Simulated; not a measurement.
# Pd4Tm2Si4, PBE: a self-consistent calculation at fixed positions

Program: an electronic-structure code (development build), plane waves with its own PAW datasets. The cell is a known structure type with other elements put in, at an estimated volume. It was generated, and needn't be a real material.

## Input

Lengths are in Å, energies in eV and positions fractional. Keys for the starting density, mixing and convergence are left out.

```yaml
crystal:
  lattice:
    - [2.05568777, 6.16706229, -4.92609348]
    - [4.11137453, 0.0, 0.0]
    - [-2.05568777, 2.05568676, 4.92609348]
  atoms:
    - { symbol: Pd, position: [0.125, 0.25, 0.625], spin: -4.51 }
    - { symbol: Pd, position: [0.625, 0.25, 0.125], spin: -1.0 }
    - { symbol: Pd, position: [0.375, 0.75, 0.875], spin: -4.51 }
    - { symbol: Pd, position: [0.875, 0.75, 0.375], spin: 1.0 }
    - { symbol: Tm, position: [0.0, 0.0, 0.0], spin: 4.0 }
    - { symbol: Tm, position: [0.5, 0.0, 0.5], spin: 4.0 }
    - { symbol: Si, position: [0.305, 0.39, 0.085] }
    - { symbol: Si, position: [0.805, 0.39, 0.585] }
    - { symbol: Si, position: [0.195, 0.61, 0.415] }
    - { symbol: Si, position: [0.695, 0.61, 0.915] }
kpoints:
  mp_grid: { grid: [3, 5, 4], shift: [0.5, 0.0, 0.5] }
magnetization:
  spin_polarized: true
scf:
  occupations: { method: fermi_dirac, width: 0.0476 }
  lower_state_search: "off"
hamiltonian:
  pseudopotentials: { kind: paw }
  xc: pbe
basis:
  ecutwfc: 420
```

## Result

- Free energy: -56266.1317 eV per cell, -5626.6132 eV per atom (its zero depends on the PAW datasets)
- Valence electrons: 134
- Spin: collinear
- Total spin moment of the cell: about 2.9 μB

Electrons near each atom are the smooth valence density's integral over a sphere (radii in Å: Pd 1.40, Tm 1.40, Si 1.40). The spheres may overlap, only waves up to 11 Å⁻¹ are summed, and the values aren't ionic charges. The spin moments are the program's own, from other spheres that don't overlap.

| Atom | Electrons | Spin moment, μB |
|---|---|---|
| Pd 1 | 17.56 | 0.01 |
| Pd 2 | 17.56 | 0.01 |
| Pd 3 | 17.56 | 0.01 |
| Pd 4 | 17.56 | 0.01 |
| Tm 5 | 20.82 | 1.44 |
| Tm 6 | 20.82 | 1.44 |
| Si 7 | 3.84 | 0.00 |
| Si 8 | 3.84 | 0.00 |
| Si 9 | 3.84 | 0.00 |
| Si 10 | 3.84 | 0.00 |

Long-wave Fourier components of the smooth valence density, as its integral over the cell times exp(-iG·r), in electrons:

| h k l | d, Å | Re | Im |
|---|---|---|---|
| 1 0 -1 | 4.926 | -19.7 | 0.00 |
| 2 0 0 | 3.794 | 29.7 | 0.00 |
| 0 1 0 | 3.794 | 29.7 | 0.00 |
| 1 1 -1 | 3.794 | 29.7 | 0.00 |
| 1 0 1 | 3.794 | 29.7 | 0.00 |
| 1 -1 1 | 2.907 | -10.6 | 0.00 |
| 2 1 0 | 2.907 | -10.6 | 0.00 |
| 3 0 -1 | 2.566 | 29.5 | 0.00 |
| 1 -1 -1 | 2.566 | 29.5 | 0.00 |
| 2 1 -2 | 2.566 | 29.5 | 0.00 |
| 0 0 2 | 2.566 | 29.5 | 0.00 |
| 2 -1 0 | 2.504 | 67.8 | 0.00 |
| 3 1 -1 | 2.504 | 67.8 | 0.00 |
| 0 1 -2 | 2.504 | 67.8 | 0.00 |

This state isn't known to be the ground state. It didn't hold when the run was restarted. An open f shell has many self-consistent states, and a run often ends in a higher one.
